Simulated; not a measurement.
# O8FNb2Na2Tb3, PBE: a self-consistent calculation at fixed positions

Program: an electronic-structure code (development build), plane waves with its own PAW datasets. The cell is a crystal's, with a point defect. It was generated, and needn't be a real material.

## Input

Lengths are in Å, energies in eV and positions fractional. Keys for the starting density, mixing and convergence are left out.

```yaml
crystal:
  lattice:
    - [2.850257, 4.956841, -0.008193]
    - [-2.858195, 4.961424, 0.003417]
    - [-2.871528, 1.651537, 7.850249]
  atoms:
    - { symbol: O, position: [0.153929, 0.074933, 0.306287] }
    - { symbol: F, position: [0.797767, 0.827998, 0.319807] }
    - { symbol: O, position: [0.364713, 0.455562, 0.31164] }
    - { symbol: O, position: [0.209144, 0.937687, 0.692682] }
    - { symbol: O, position: [0.644064, 0.154254, 0.683515] }
    - { symbol: O, position: [0.833062, 0.528783, 0.678689] }
    - { symbol: O, position: [0.265407, 0.745499, 0.995123] }
    - { symbol: O, position: [0.025447, 0.249434, 0.007954] }
    - { symbol: O, position: [0.715723, 0.01831, 0.983756] }
    - { symbol: Nb, position: [0.062787, 0.856015, 0.198345] }
    - { symbol: Nb, position: [0.962103, 0.120711, 0.821815] }
    - { symbol: Na, position: [0.212072, 0.597983, 0.598347] }
    - { symbol: Na, position: [0.811398, 0.394608, 0.40136] }
    - { symbol: Tb, position: [0.372574, 0.254746, 0.098541] }
    - { symbol: Tb, position: [0.617511, 0.743453, 0.887729] }
    - { symbol: Tb, position: [0.497433, 0.999965, 0.4995] }
kpoints:
  mp_grid: { grid: [4, 4, 3], shift: [0.0, 0.5, 0.0] }
magnetization:
  spin_polarized: false
scf:
  occupations: { method: fermi_dirac }
  lower_state_search: "off"
hamiltonian:
  pseudopotentials: { kind: paw }
  xc: pbe
basis:
  ecutwfc: 420
```

## Result

- Free energy: -47258.1823 eV per cell, -2953.6364 eV per atom (its zero depends on the PAW datasets)
- Energy extrapolated to zero smearing: -47256.9937 eV per cell
- Valence electrons: 156
- k-points at the start of the run: 24
- Spin: not polarised

Electrons near each atom are the smooth valence density's integral over a sphere (radii in Å: O 0.95, F 0.96, Nb 1.40, Na 1.40, Tb 1.40). The spheres may overlap, only waves up to 11 Å⁻¹ are summed, and the values aren't ionic charges.

| Atom | Electrons |
|---|---|
| O 1 | 5.69 |
| F 2 | 6.83 |
| O 3 | 5.73 |
| O 4 | 5.76 |
| O 5 | 5.67 |
| O 6 | 5.72 |
| O 7 | 5.80 |
| O 8 | 5.77 |
| O 9 | 5.74 |
| Nb 10 | 11.95 |
| Nb 11 | 12.14 |
| Na 12 | 8.35 |
| Na 13 | 8.34 |
| Tb 14 | 17.16 |
| Tb 15 | 17.09 |
| Tb 16 | 17.11 |

Long-wave Fourier components of the smooth valence density, as its integral over the cell times exp(-iG·r), in electrons:

| h k l | d, Å | Re | Im |
|---|---|---|---|
| 0 0 1 | 7.845 | 8.34 | 0.18 |
| 1 1 0 | 4.854 | -9.77 | -0.98 |
| 0 1 1 | 4.848 | -6.09 | -0.72 |
| 1 0 0 | 4.835 | -8.32 | -2.52 |
| 1 1 1 | 4.568 | 25.3 | 1.40 |
| 1 0 -1 | 4.565 | 19.8 | -0.35 |
| 0 1 0 | 4.559 | 24.8 | 0.08 |
| 0 0 2 | 3.923 | 6.64 | 3.18 |
| 0 1 2 | 3.794 | -10.6 | -1.29 |
| 1 1 -1 | 3.794 | -12.5 | -3.50 |
| 1 0 1 | 3.778 | -11.1 | -5.47 |
| 1 0 -2 | 3.416 | 5.61 | -2.27 |
| 1 1 2 | 3.412 | 7.81 | -0.61 |
| 0 1 -1 | 3.406 | 11.0 | -2.61 |

This state isn't known to be the ground state.
